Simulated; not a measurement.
# ZrB12, a composed functional: a self-consistent calculation at fixed positions

Program: an electronic-structure code (development build), plane waves with its own PAW datasets. The cell is strained, with displaced atoms. It was generated, and needn't be a real material.

## Input

Lengths are in Å, energies in eV and positions fractional. Keys for the starting density, mixing and convergence are left out.

```yaml
crystal:
  lattice:
    - [0.129608, 3.859515, 3.858113]
    - [3.788723, 0.16336, 3.824361]
    - [3.76266, 3.799701, 0.189422]
  atoms:
    - { symbol: Zr, position: [0.013862, 0.004808, 0.999463] }
    - { symbol: B, position: [0.841317, 0.461883, 0.476869] }
    - { symbol: B, position: [0.890623, 0.510954, 0.127777] }
    - { symbol: B, position: [0.458594, 0.831354, 0.161563] }
    - { symbol: B, position: [0.500504, 0.85314, 0.503224] }
    - { symbol: B, position: [0.151543, 0.457937, 0.513684] }
    - { symbol: B, position: [0.451346, 0.180963, 0.526304] }
    - { symbol: B, position: [0.520291, 0.134814, 0.863659] }
    - { symbol: B, position: [0.172697, 0.480675, 0.840323] }
    - { symbol: B, position: [0.167241, 0.867527, 0.518062] }
    - { symbol: B, position: [0.473885, 0.494309, 0.862946] }
    - { symbol: B, position: [0.489166, 0.46463, 0.185442] }
    - { symbol: B, position: [0.815038, 0.180252, 0.470433] }
kpoints:
  mp_grid: { grid: [4, 4, 4], shift: [0.5, 0.0, 0.5] }
magnetization:
  spin_polarized: false
scf:
  occupations: { method: fermi_dirac }
  lower_state_search: "off"
hamiltonian:
  pseudopotentials: { kind: paw }
  xc: { exchange: rpbe, correlation: pbe }
basis:
  ecutwfc: 420
```

## Result

- Free energy: -6072.9339 eV per cell, -467.1488 eV per atom (its zero depends on the PAW datasets)
- Energy extrapolated to zero smearing: -6072.8993 eV per cell
- Valence electrons: 48
- k-points at the start of the run: 32
- Spin: not polarised

Electrons near each atom are the smooth valence density's integral over a sphere (radii in Å: Zr 1.40, B 1.15). The spheres may overlap, only waves up to 11 Å⁻¹ are summed, and the values aren't ionic charges.

| Atom | Electrons |
|---|---|
| Zr 1 | 10.03 |
| B 2 | 3.49 |
| B 3 | 3.56 |
| B 4 | 3.39 |
| B 5 | 3.24 |
| B 6 | 3.47 |
| B 7 | 3.83 |
| B 8 | 3.44 |
| B 9 | 3.67 |
| B 10 | 3.26 |
| B 11 | 3.34 |
| B 12 | 3.49 |
| B 13 | 3.51 |

Long-wave Fourier components of the smooth valence density, as its integral over the cell times exp(-iG·r), in electrons:

| h k l | d, Å | Re | Im |
|---|---|---|---|
| 1 1 1 | 4.498 | 2.67 | -0.14 |
| 1 0 0 | 4.295 | 2.69 | -2.49 |
| 0 1 0 | 4.245 | 2.71 | -2.24 |
| 0 0 1 | 4.205 | 3.01 | -0.10 |
| 1 0 1 | 3.742 | 7.22 | -0.85 |
| 1 1 0 | 3.739 | 5.88 | -0.83 |
| 0 1 1 | 3.708 | 6.05 | 1.37 |
| 2 1 1 | 2.726 | 1.05 | -0.95 |
| 1 2 1 | 2.688 | 1.36 | -1.59 |
| 1 1 2 | 2.668 | 1.16 | -0.69 |
| 1 -1 0 | 2.600 | 1.17 | -0.11 |
| 1 0 -1 | 2.581 | 1.65 | -0.35 |
| 0 1 -1 | 2.571 | 1.65 | 0.33 |
| 2 2 1 | 2.323 | 6.20 | -0.12 |

This state isn't known to be the ground state.
